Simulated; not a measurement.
# Cu2Mn2S4, r2SCAN: a self-consistent calculation at fixed positions

Program: an electronic-structure code (development build), plane waves with its own PAW datasets. The cell is a known structure type with other elements put in, at an estimated volume. It was generated, and needn't be a real material.

## Input

Lengths are in Å, energies in eV and positions fractional. Keys for the starting density, mixing and convergence are left out.

```yaml
crystal:
  lattice:
    - [0.0, 5.27856211, 0.0]
    - [5.27856211, 0.0, 0.0]
    - [2.63928105, 2.63928105, -5.16972125]
  atoms:
    - { symbol: Cu, position: [0.0, 0.0, 0.0] }
    - { symbol: Cu, position: [0.75, 0.25, 0.5] }
    - { symbol: Mn, position: [0.5, 0.5, 0.0] }
    - { symbol: Mn, position: [0.25, 0.75, 0.5] }
    - { symbol: S, position: [0.375, 0.37885, 0.75] }
    - { symbol: S, position: [0.62115, 0.125, 0.25] }
    - { symbol: S, position: [0.875, 0.87115, 0.75] }
    - { symbol: S, position: [0.12885, 0.625, 0.25] }
kpoints:
  mp_grid: { grid: [4, 4, 4], shift: [0.0, 0.0, 0.0] }
magnetization:
  spin_polarized: false
scf:
  occupations: { method: cold, width: 0.2037 }
  lower_state_search: "off"
hamiltonian:
  pseudopotentials: { kind: paw }
  xc: r2scan
basis:
  ecutwfc: 500
```

## Result

- Free energy: -24695.6236 eV per cell, -3086.9529 eV per atom (its zero depends on the PAW datasets)
- Energy extrapolated to zero smearing: -24695.6383 eV per cell
- Valence electrons: 92
- k-points at the start of the run: 13
- Spin: not polarised

Electrons near each atom are the smooth valence density's integral over a sphere (radii in Å: Cu 1.40, Mn 1.40, S 1.32). The spheres may overlap, only waves up to 11 Å⁻¹ are summed, and the values aren't ionic charges.

| Atom | Electrons |
|---|---|
| Cu 1 | 18.81 |
| Cu 2 | 18.81 |
| Mn 3 | 14.76 |
| Mn 4 | 14.76 |
| S 5 | 5.53 |
| S 6 | 5.53 |
| S 7 | 5.53 |
| S 8 | 5.53 |

Long-wave Fourier components of the smooth valence density, as its integral over the cell times exp(-iG·r), in electrons:

| h k l | d, Å | Re | Im |
|---|---|---|---|
| 0 1 0 | 4.701 | 4.03 | -4.03 |
| 0 1 1 | 4.701 | 4.03 | 4.03 |
| 1 0 0 | 4.701 | 4.03 | 4.03 |
| 1 0 1 | 4.701 | 4.03 | -4.03 |
| 1 1 0 | 3.026 | 50.0 | 10.7 |
| 1 1 2 | 3.026 | 50.0 | -10.7 |
| 1 -1 1 | 3.026 | 50.0 | 10.7 |
| 1 -1 -1 | 3.026 | 50.0 | -10.7 |
| 0 1 2 | 2.886 | 4.28 | -4.28 |
| 1 0 2 | 2.886 | 4.28 | 4.28 |
| 0 1 -1 | 2.886 | 4.28 | 4.28 |
| 1 0 -1 | 2.886 | 4.28 | -4.28 |
| 0 2 1 | 2.639 | 38.4 | 0.00 |
| 2 0 1 | 2.639 | 38.4 | 0.00 |

This state isn't known to be the ground state.
